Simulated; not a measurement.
# ThSe2, PBE: a self-consistent calculation at fixed positions

Program: an electronic-structure code (development build), plane waves with its own PAW datasets. The cell is a crystal's, with a point defect. It was generated, and needn't be a real material.

## Input

Lengths are in Å, energies in eV and positions fractional. Keys for the starting density, mixing and convergence are left out.

```yaml
crystal:
  lattice:
    - [4.308297, -0.009467, -0.028497]
    - [-2.162347, 3.678031, -0.048685]
    - [-2.207583, 1.099874, 7.764946]
  atoms:
    - { symbol: Th, position: [0.458242, 0.437252, 0.49459] }
    - { symbol: Se, position: [0.384497, 0.840283, 0.734135] }
    - { symbol: Se, position: [0.782122, 0.225412, 0.275525] }
kpoints:
  mp_grid: { grid: [5, 5, 3], shift: [0.5, 0.5, 0.0] }
magnetization:
  spin_polarized: false
scf:
  occupations: { method: methfessel_paxton, width: 0.0589 }
  lower_state_search: "off"
hamiltonian:
  pseudopotentials: { kind: paw }
  xc: pbe
basis:
  ecutwfc: 420
```

## Result

- Free energy: -24176.2412 eV per cell, -8058.7471 eV per atom (its zero depends on the PAW datasets)
- Energy extrapolated to zero smearing: -24176.2412 eV per cell
- Valence electrons: 44
- k-points at the start of the run: 38
- Spin: not polarised

Electrons near each atom are the smooth valence density's integral over a sphere (radii in Å: Th 1.40, Se 1.40). The spheres may overlap, only waves up to 11 Å⁻¹ are summed, and the values aren't ionic charges.

| Atom | Electrons |
|---|---|
| Th 1 | 8.49 |
| Se 2 | 15.01 |
| Se 3 | 15.04 |

Long-wave Fourier components of the smooth valence density, as the integral over the cell of the density times exp(-iG·r), in electrons:

| h k l | d, Å | Re | Im |
|---|---|---|---|
| 0 0 1 | 7.768 | -13.6 | -0.19 |
| 0 0 2 | 3.884 | -18.4 | 1.87 |
| 1 -1 -1 | 3.674 | -3.07 | 0.22 |
| 0 1 0 | 3.646 | 3.66 | -3.86 |
| 1 0 0 | 3.646 | -11.7 | 2.43 |
| 1 0 -1 | 3.563 | -14.1 | 11.5 |
| 1 -1 0 | 3.553 | -17.9 | 6.84 |
| 0 1 1 | 3.469 | -18.1 | 7.55 |
| 0 1 -1 | 3.155 | 23.4 | -2.00 |
| 1 -1 -2 | 3.129 | 25.2 | -6.38 |
| 1 0 1 | 3.089 | 22.5 | -10.4 |
| 1 0 -2 | 2.943 | 7.08 | -6.15 |
| 1 -1 1 | 2.917 | 0.02 | -0.94 |
| 0 1 2 | 2.838 | -4.91 | -1.10 |

This state isn't known to be the ground state.
